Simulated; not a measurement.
# F6Te2, PBEsol: a self-consistent calculation at fixed positions

Program: an electronic-structure code (development build), plane waves with its own PAW datasets. The cell is a known structure type with other elements put in, at an estimated volume. It was generated, and needn't be a real material.

## Input

Lengths are in Å, energies in eV and positions fractional. Keys for the starting density, mixing and convergence are left out.

```yaml
crystal:
  lattice:
    - [2.500324, -4.665031, 0.0]
    - [0.0, 3.002559, -4.358758]
    - [3.101785, 4.665031, 0.0]
  atoms:
    - { symbol: F, position: [0.892, 0.75, 0.75] }
    - { symbol: F, position: [0.25, 0.392, 0.75] }
    - { symbol: F, position: [0.608, 0.108, 0.75] }
    - { symbol: F, position: [0.108, 0.25, 0.25] }
    - { symbol: F, position: [0.75, 0.608, 0.25] }
    - { symbol: F, position: [0.392, 0.892, 0.25] }
    - { symbol: Te, position: [0.0, 0.0, 0.0] }
    - { symbol: Te, position: [0.5, 0.5, 0.5] }
kpoints:
  mp_grid: { grid: [4, 4, 4], shift: [0.0, 0.0, 0.5] }
magnetization:
  spin_polarized: false
scf:
  occupations: { method: fermi_dirac }
  lower_state_search: "off"
hamiltonian:
  pseudopotentials: { kind: paw }
  xc: pbesol
basis:
  ecutwfc: 420
```

## Result

- Free energy: -18598.8501 eV per cell, -2324.8563 eV per atom (its zero depends on the PAW datasets)
- Energy extrapolated to zero smearing: -18598.7764 eV per cell
- Valence electrons: 74
- k-points at the start of the run: 10
- Spin: not polarised

Electrons near each atom are the smooth valence density's integral over a sphere (radii in Å: F 0.96, Te 1.40). The spheres may overlap, only waves up to 11 Å⁻¹ are summed, and the values aren't ionic charges.

| Atom | Electrons |
|---|---|
| F 1 | 6.74 |
| F 2 | 6.74 |
| F 3 | 6.74 |
| F 4 | 6.74 |
| F 5 | 6.74 |
| F 6 | 6.74 |
| Te 7 | 14.37 |
| Te 8 | 14.37 |

Long-wave Fourier components of the smooth valence density, as its integral over the cell times exp(-iG·r), in electrons:

| h k l | d, Å | Re | Im |
|---|---|---|---|
| 1 0 -1 | 3.842 | 25.0 | 0.00 |
| 1 -1 0 | 3.842 | 25.0 | 0.00 |
| 0 1 1 | 3.842 | 25.0 | 0.00 |
| 0 1 -1 | 2.792 | 14.8 | 0.00 |
| 1 -1 -2 | 2.792 | 14.8 | 0.00 |
| 1 0 1 | 2.792 | 14.8 | 0.00 |
| 2 -1 -1 | 2.646 | 1.81 | 0.00 |
| 1 1 0 | 2.646 | 1.81 | 0.00 |
| 1 -2 -1 | 2.646 | 1.81 | 0.00 |
| 0 0 2 | 2.348 | -12.9 | 0.00 |
| 1 1 -1 | 2.305 | 23.1 | 0.00 |
| 1 -2 0 | 2.305 | -23.1 | 0.00 |
| 2 -1 -2 | 2.305 | -23.1 | 0.00 |
| 1 1 1 | 2.305 | -23.1 | 0.00 |

This state isn't known to be the ground state.
